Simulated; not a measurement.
# P4Fe4Cr4, PBE: a self-consistent calculation at fixed positions

Program: an electronic-structure code (development build), plane waves with its own PAW datasets. The cell is a crystal's, with a point defect. It was generated, and needn't be a real material.

## Input

Lengths are in Å, energies in eV and positions fractional. Keys for the starting density, mixing and convergence are left out.

```yaml
crystal:
  lattice:
    - [5.722222, -0.01263, 0.014966]
    - [-0.007728, 3.512363, -0.003968]
    - [0.017083, -0.007402, 6.576982]
  atoms:
    - { symbol: P, position: [0.135772, 0.271751, 0.568954] }
    - { symbol: Fe, position: [0.352307, 0.746199, 0.050046] }
    - { symbol: Fe, position: [0.643154, 0.25184, 0.944474] }
    - { symbol: Fe, position: [0.855672, 0.744726, 0.436611] }
    - { symbol: Cr, position: [0.023793, 0.231662, 0.178566] }
    - { symbol: Cr, position: [0.492828, 0.763077, 0.671099] }
    - { symbol: Cr, position: [0.526983, 0.247427, 0.330989] }
    - { symbol: Cr, position: [0.974624, 0.767219, 0.822381] }
    - { symbol: P, position: [0.766486, 0.262855, 0.610664] }
    - { symbol: Fe, position: [0.754494, 0.755478, 0.134597] }
    - { symbol: P, position: [0.261226, 0.231778, 0.872402] }
    - { symbol: P, position: [0.246944, 0.769446, 0.367616] }
kpoints:
  mp_grid: { grid: [3, 5, 3], shift: [0.0, 0.0, 0.5] }
magnetization:
  spin_polarized: false
scf:
  occupations: { method: fermi_dirac }
  lower_state_search: "off"
hamiltonian:
  pseudopotentials: { kind: paw }
  xc: pbe
basis:
  ecutwfc: 420
```

## Result

- Free energy: -34454.9159 eV per cell, -2871.2430 eV per atom (its zero depends on the PAW datasets)
- Energy extrapolated to zero smearing: -34454.6668 eV per cell
- Valence electrons: 140
- k-points at the start of the run: 23
- Spin: not polarised

Electrons near each atom are the smooth valence density's integral over a sphere (radii in Å: P 1.39, Fe 1.40, Cr 1.40). The spheres may overlap, only waves up to 11 Å⁻¹ are summed, and the values aren't ionic charges.

| Atom | Electrons |
|---|---|
| P 1 | 5.56 |
| Fe 2 | 16.71 |
| Fe 3 | 16.51 |
| Fe 4 | 17.02 |
| Cr 5 | 13.84 |
| Cr 6 | 13.82 |
| Cr 7 | 13.87 |
| Cr 8 | 13.83 |
| P 9 | 5.84 |
| Fe 10 | 16.78 |
| P 11 | 5.73 |
| P 12 | 5.55 |

Long-wave Fourier components of the smooth valence density, as its integral over the cell times exp(-iG·r), in electrons:

| h k l | d, Å | Re | Im |
|---|---|---|---|
| 0 0 1 | 6.577 | 16.4 | -12.1 |
| 1 0 0 | 5.722 | -5.83 | 20.7 |
| 1 0 1 | 4.328 | 0.68 | -5.48 |
| 1 0 -1 | 4.306 | -9.66 | 1.08 |
| 0 1 0 | 3.512 | 2.99 | 20.2 |
| 0 0 2 | 3.288 | 4.52 | -1.92 |
| 0 1 -1 | 3.101 | 9.44 | -2.34 |
| 0 1 1 | 3.095 | -7.27 | -2.01 |
| 1 -1 0 | 2.999 | 3.69 | -6.61 |
| 1 1 0 | 2.987 | -1.70 | 6.19 |
| 2 0 0 | 2.861 | 10.6 | 8.25 |
| 1 0 2 | 2.858 | -12.9 | 6.45 |
| 1 0 -2 | 2.845 | -0.52 | 0.27 |
| 1 -1 1 | 2.734 | -9.56 | -4.16 |

This state isn't known to be the ground state.
